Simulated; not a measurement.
# Fe4P4O12, PBE +U: a self-consistent calculation at fixed positions

Program: an electronic-structure code (development build), plane waves with its own PAW datasets. The cell is a known structure type with other elements put in, at an estimated volume. It was generated, and needn't be a real material.

## Input

Lengths are in Å, energies in eV and positions fractional. Keys for the starting density, mixing and convergence are left out.

```yaml
crystal:
  lattice:
    - [2.54184254, 4.40260352, 0.0]
    - [-2.54184254, 1.46753821, 5.43904585]
    - [5.08368509, -2.93506532, 5.43904585]
  atoms:
    - { symbol: Fe, position: [0.0, 0.0, 0.0], spin: 4.0 }
    - { symbol: Fe, position: [0.5, 0.5, 0.5], spin: 4.0 }
    - { symbol: Fe, position: [0.0, 0.0, 0.5], spin: 4.0 }
    - { symbol: Fe, position: [0.5, 0.5, 0.0], spin: 4.0 }
    - { symbol: P, position: [0.0, 0.5, 0.25] }
    - { symbol: P, position: [0.5, 0.0, 0.75] }
    - { symbol: P, position: [0.0, 0.5, 0.75] }
    - { symbol: P, position: [0.5, 0.0, 0.25] }
    - { symbol: O, position: [0.2234, 0.0, 0.75] }
    - { symbol: O, position: [0.7234, 0.5, 0.25] }
    - { symbol: O, position: [0.1383, 0.3617, 0.3883] }
    - { symbol: O, position: [0.6383, 0.8617, 0.8883] }
    - { symbol: O, position: [0.1383, 0.6383, 0.1117] }
    - { symbol: O, position: [0.6383, 0.1383, 0.6117] }
    - { symbol: O, position: [0.2766, 0.5, 0.75] }
    - { symbol: O, position: [0.7766, 0.0, 0.25] }
    - { symbol: O, position: [0.3617, 0.1383, 0.1117] }
    - { symbol: O, position: [0.8617, 0.6383, 0.6117] }
    - { symbol: O, position: [0.3617, 0.8617, 0.3883] }
    - { symbol: O, position: [0.8617, 0.3617, 0.8883] }
kpoints:
  mp_grid: { grid: [4, 3, 3], shift: [0.0, 0.5, 0.0] }
magnetization:
  spin_polarized: true
scf:
  occupations: { method: fermi_dirac, width: 0.0571 }
hamiltonian:
  pseudopotentials: { kind: paw }
  xc: pbe
  hubbard:
    projectors: atomic
    sites: [{ species: Fe, l: d, u: 4.36, j: 0.6 }]
basis:
  ecutwfc: 420
```

## Result

- Free energy: -27739.4815 eV per cell, -1386.9741 eV per atom (its zero depends on the PAW datasets)
- Energy extrapolated to zero smearing: -27739.4598 eV per cell
- Valence electrons: 156
- k-points at the start of the run: 15
- Spin: collinear
- Total spin moment of the cell: about 12.3 μB

Electrons near each atom are the smooth valence density's integral over a sphere (radii in Å: Fe 1.40, P 1.39, O 0.95). The spheres may overlap, only waves up to 11 Å⁻¹ are summed, and the values aren't ionic charges. The spin moments are the program's own, from other spheres that don't overlap.

| Atom | Electrons | Spin moment, μB |
|---|---|---|
| Fe 1 | 15.15 | 2.75 |
| Fe 2 | 15.15 | 2.75 |
| Fe 3 | 15.15 | 2.75 |
| Fe 4 | 15.15 | 2.75 |
| P 5 | 10.50 | 0.00 |
| P 6 | 10.50 | 0.00 |
| P 7 | 10.50 | 0.00 |
| P 8 | 10.50 | 0.00 |
| O 9 | 6.00 | 0.01 |
| O 10 | 6.00 | 0.01 |
| O 11 | 6.00 | 0.01 |
| O 12 | 6.00 | 0.01 |
| O 13 | 6.00 | 0.01 |
| O 14 | 6.00 | 0.01 |
| O 15 | 6.00 | 0.01 |
| O 16 | 6.00 | 0.01 |
| O 17 | 6.00 | 0.01 |
| O 18 | 6.00 | 0.01 |
| O 19 | 6.00 | 0.01 |
| O 20 | 6.00 | 0.01 |

Long-wave Fourier components of the smooth valence density, as its integral over the cell times exp(-iG·r), in electrons:

| h k l | d, Å | Re | Im |
|---|---|---|---|
| 1 0 1 | 4.251 | 0.04 | 0.00 |
| 1 0 -1 | 4.251 | -0.04 | 0.00 |
| 1 -1 0 | 3.874 | 28.4 | 0.00 |
| 1 1 0 | 3.874 | 28.4 | 0.00 |
| 0 0 2 | 3.874 | 28.5 | 0.00 |
| 0 2 0 | 2.992 | 64.2 | 0.00 |
| 1 -1 -2 | 2.992 | 64.4 | 0.00 |
| 1 1 2 | 2.992 | 64.4 | 0.00 |
| 0 2 2 | 2.720 | -12.4 | 0.00 |
| 2 0 0 | 2.542 | 25.1 | 0.00 |
| 1 1 -2 | 2.542 | 25.3 | 0.00 |
| 1 -1 2 | 2.542 | 25.3 | 0.00 |
| 2 1 1 | 2.303 | 33.2 | 0.00 |
| 2 -1 -1 | 2.303 | -33.2 | 0.00 |

This state isn't known to be the ground state.
